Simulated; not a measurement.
# Si2TmIr2, PBE: a self-consistent calculation at fixed positions

Program: an electronic-structure code (development build), plane waves with its own PAW datasets. The cell is a known structure type with other elements put in, then strained and with its atoms displaced. It was generated, and needn't be a real material.

## Input

Lengths are in Å, energies in eV and positions fractional. Keys for the starting density, mixing and convergence are left out.

```yaml
crystal:
  lattice:
    - [0.020615, 4.006238, -0.006681]
    - [4.031533, 0.020615, 0.023481]
    - [1.999009, 2.021127, -4.647105]
  atoms:
    - { symbol: Si, position: [0.383066, 0.435699, 0.246414] }
    - { symbol: Si, position: [0.6586, 0.610886, 0.739551] }
    - { symbol: Tm, position: [0.94569, 0.033603, 0.023447] }
    - { symbol: Ir, position: [0.817659, 0.23393, 0.533725] }
    - { symbol: Ir, position: [0.296545, 0.74115, 0.509252] }
kpoints:
  mp_grid: { grid: [5, 5, 4], shift: [0.5, 0.5, 0.5] }
magnetization:
  spin_polarized: false
scf:
  occupations: { method: fermi_dirac, width: 0.1478 }
  lower_state_search: "off"
hamiltonian:
  pseudopotentials: { kind: paw }
  xc: pbe
basis:
  ecutwfc: 420
```

## Result

- Free energy: -38056.3550 eV per cell, -7611.2710 eV per atom (its zero depends on the PAW datasets)
- Energy extrapolated to zero smearing: -38056.0250 eV per cell
- Valence electrons: 65
- k-points at the start of the run: 50
- Spin: not polarised

Electrons near each atom are the smooth valence density's integral over a sphere (radii in Å: Si 1.40, Tm 1.40, Ir 1.40). The spheres may overlap, only waves up to 11 Å⁻¹ are summed, and the values aren't ionic charges.

| Atom | Electrons |
|---|---|
| Si 1 | 4.55 |
| Si 2 | 4.85 |
| Tm 3 | 21.08 |
| Ir 4 | 16.65 |
| Ir 5 | 16.63 |

Long-wave Fourier components of the smooth valence density, as its integral over the cell times exp(-iG·r), in electrons:

| h k l | d, Å | Re | Im |
|---|---|---|---|
| 0 0 1 | 4.655 | -7.71 | 0.81 |
| 0 1 0 | 3.715 | 14.7 | -3.23 |
| 1 0 1 | 3.684 | 11.6 | 5.26 |
| 0 1 1 | 3.684 | 16.0 | -6.08 |
| 1 0 0 | 3.675 | 15.7 | 5.66 |
| 1 1 1 | 2.856 | -0.11 | 6.98 |
| 1 -1 0 | 2.827 | -2.25 | 16.0 |
| 0 1 -1 | 2.473 | 12.9 | -1.32 |
| 1 0 2 | 2.458 | 17.3 | -1.41 |
| 1 0 -1 | 2.449 | 13.1 | 6.33 |
| 0 1 2 | 2.445 | 10.9 | -6.35 |
| 1 1 0 | 2.441 | 28.8 | -2.64 |
| 1 1 2 | 2.428 | 26.2 | -10.2 |
| 1 -1 1 | 2.428 | 25.7 | -2.94 |

This state isn't known to be the ground state.
